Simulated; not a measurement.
# K4Ge2As4, PBEsol: a self-consistent calculation at fixed positions

Program: an electronic-structure code (development build), plane waves with its own PAW datasets. The cell is a slab in vacuum. It was generated, and needn't be a real material.

## Input

Lengths are in Å, energies in eV and positions fractional. Keys for the starting density, mixing and convergence are left out.

```yaml
crystal:
  lattice:
    - [8.57666, 0.0, 0.0]
    - [-2.74337, 6.16939, 0.0]
    - [0.0, 0.0, 22.36448921]
  atoms:
    - { symbol: K, position: [0.544714, 0.307779, 0.46152969] }
    - { symbol: K, position: [0.15045, 0.533661, 0.45372101] }
    - { symbol: K, position: [0.716937, 0.8381, 0.38006681] }
    - { symbol: K, position: [0.982857, 0.985209, 0.54557719] }
    - { symbol: Ge, position: [0.575892, 0.521546, 0.60110417] }
    - { symbol: Ge, position: [0.635963, 0.045519, 0.60959803] }
    - { symbol: As, position: [0.163028, 0.104331, 0.3910257] }
    - { symbol: As, position: [0.499929, 0.76654, 0.52385209] }
    - { symbol: As, position: [0.842902, 0.413753, 0.59180136] }
    - { symbol: As, position: [0.365785, 0.215649, 0.61993319] }
kpoints:
  mp_grid: { grid: [3, 3, 1], shift: [0.0, 0.5, 0.0] }
magnetization:
  spin_polarized: false
scf:
  occupations: { method: fermi_dirac }
  lower_state_search: "off"
hamiltonian:
  pseudopotentials: { kind: paw }
  xc: pbesol
efield:
  axis: 3
  dipole_correction: true
  amplitude: 0.038
basis:
  ecutwfc: 420
```

## Result

- Free energy: -33820.3578 eV per cell, -3382.0358 eV per atom (its zero depends on the PAW datasets)
- Energy extrapolated to zero smearing: -33820.1870 eV per cell
- Valence electrons: 124
- k-points at the start of the run: 5
- Spin: not polarised

Electrons near each atom are the smooth valence density's integral over a sphere (radii in Å: K 1.40, Ge 1.40, As 1.40). The spheres may overlap, only waves up to 11 Å⁻¹ are summed, and the values aren't ionic charges.

| Atom | Electrons |
|---|---|
| K 1 | 7.81 |
| K 2 | 7.83 |
| K 3 | 7.80 |
| K 4 | 7.81 |
| Ge 5 | 12.95 |
| Ge 6 | 12.66 |
| As 7 | 13.71 |
| As 8 | 13.89 |
| As 9 | 13.89 |
| As 10 | 14.01 |

Long-wave Fourier components of the smooth valence density, as its integral over the cell times exp(-iG·r), in electrons:

| h k l | d, Å | Re | Im |
|---|---|---|---|
| 0 0 1 | 22.364 | -103 | 20.0 |
| 0 0 2 | 11.182 | 52.4 | -31.5 |
| 1 0 0 | 7.837 | -25.1 | 8.96 |
| 0 0 3 | 7.455 | 4.19 | 30.3 |
| 1 0 1 | 7.396 | 7.77 | -24.8 |
| 1 0 -1 | 7.396 | 34.0 | 10.0 |
| 1 0 2 | 6.418 | 11.6 | 28.8 |
| 1 0 -2 | 6.418 | -33.0 | -22.4 |
| 1 -1 0 | 6.232 | 16.3 | -2.89 |
| 0 1 0 | 6.169 | 4.60 | -15.3 |
| 1 -1 1 | 6.003 | -4.92 | -9.34 |
| 1 -1 -1 | 6.003 | -18.5 | 9.51 |
| 0 1 1 | 5.947 | 7.64 | 1.28 |
| 0 1 -1 | 5.947 | -11.5 | 18.5 |

This state isn't known to be the ground state.
